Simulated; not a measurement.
# Zn2Mn4O8, PBE +U: a self-consistent calculation at fixed positions

Program: an electronic-structure code (development build), plane waves with its own PAW datasets. The cell matches entry 9012842 of the Crystallography Open Database, at 0.971 times its volume per atom.

## Input

Lengths are in Å, energies in eV and positions fractional. Keys for the starting density, mixing and convergence are left out.

```yaml
crystal:
  lattice:
    - [-2.83338139, 2.83338139, 4.57342023]
    - [2.83338139, -2.83338139, 4.57342023]
    - [2.83338139, 2.83338139, -4.57342023]
  symmetry: { detect: false, time_reversal: true }
  atoms:
    - { symbol: Zn, position: [0.0, 0.0, 0.0] }
    - { symbol: Zn, position: [0.75, 0.25, 0.5] }
    - { symbol: Mn, position: [0.875, 0.625, 0.25], spin: 4.5 }
    - { symbol: Mn, position: [0.375, 0.625, 0.25], spin: 4.5 }
    - { symbol: Mn, position: [0.375, 0.625, 0.75], spin: 4.5 }
    - { symbol: Mn, position: [0.375, 0.125, 0.75], spin: 4.5 }
    - { symbol: O, position: [0.613, 0.386, 0.227] }
    - { symbol: O, position: [0.136, 0.409, 0.273] }
    - { symbol: O, position: [0.159, 0.386, 0.773] }
    - { symbol: O, position: [0.136, 0.863, 0.727] }
    - { symbol: O, position: [0.137, 0.864, 0.273] }
    - { symbol: O, position: [0.614, 0.387, 0.773] }
    - { symbol: O, position: [0.591, 0.864, 0.727] }
    - { symbol: O, position: [0.614, 0.841, 0.227] }
kpoints:
  mp_grid: { grid: [4, 4, 5], shift: [0.5, 0.5, 0.5] }
magnetization:
  spin_polarized: true
scf:
  occupations: { method: fermi_dirac, width: 0.0571 }
  lower_state_search: standard
hamiltonian:
  pseudopotentials: { kind: paw }
  xc: pbe
  hubbard:
    projectors: all-electron-ortho-atomic
    sites: [{ species: Mn, l: d, u: 6.72, j: 0.52 }]
basis:
  ecutwfc: 420
```

## Result

- Free energy: -26765.2593 eV per cell, -1911.8042 eV per atom (its zero depends on the PAW datasets)
- Energy extrapolated to zero smearing: -26765.2593 eV per cell
- Valence electrons: 132
- k-points at the start of the run: 40
- Spin: collinear
- Total spin moment of the cell: about 0.0 μB

Electrons near each atom are the smooth valence density's integral over a sphere (radii in Å: Zn 1.40, Mn 1.40, O 0.95). The spheres may overlap, only waves up to 11 Å⁻¹ are summed, and the values aren't ionic charges. The spin moments are the program's own, from other spheres that don't overlap.

| Atom | Electrons | Spin moment, μB |
|---|---|---|
| Zn 1 | 11.70 | 0.00 |
| Zn 2 | 11.70 | 0.00 |
| Mn 3 | 15.19 | 3.37 |
| Mn 4 | 15.19 | 3.37 |
| Mn 5 | 15.19 | -3.37 |
| Mn 6 | 15.19 | -3.37 |
| O 7 | 5.78 | 0.03 |
| O 8 | 5.78 | 0.03 |
| O 9 | 5.78 | -0.03 |
| O 10 | 5.78 | -0.03 |
| O 11 | 5.78 | 0.03 |
| O 12 | 5.78 | -0.03 |
| O 13 | 5.78 | -0.03 |
| O 14 | 5.78 | 0.03 |

Long-wave Fourier components of the smooth valence density, as its integral over the cell times exp(-iG·r), in electrons:

| h k l | d, Å | Re | Im |
|---|---|---|---|
| 0 1 0 | 4.817 | -10.9 | 10.9 |
| 0 1 -1 | 4.817 | -10.9 | -10.9 |
| 1 0 0 | 4.817 | -10.9 | -10.9 |
| 1 0 -1 | 4.817 | -10.9 | 10.9 |
| 0 2 -1 | 3.014 | 17.5 | 0.00 |
| 1 1 0 | 3.014 | 17.5 | 0.00 |
| 1 1 -2 | 3.014 | 17.5 | 0.00 |
| 2 0 -1 | 3.014 | 17.5 | 0.00 |
| 1 -1 1 | 2.833 | 17.0 | 0.00 |
| 1 -1 -1 | 2.833 | 17.0 | 0.00 |
| 1 2 -2 | 2.685 | 20.6 | -20.6 |
| 1 2 -1 | 2.685 | 20.6 | 20.6 |
| 2 1 -2 | 2.685 | 20.6 | 20.6 |
| 2 1 -1 | 2.685 | 20.6 | -20.6 |

This state isn't known to be the ground state.
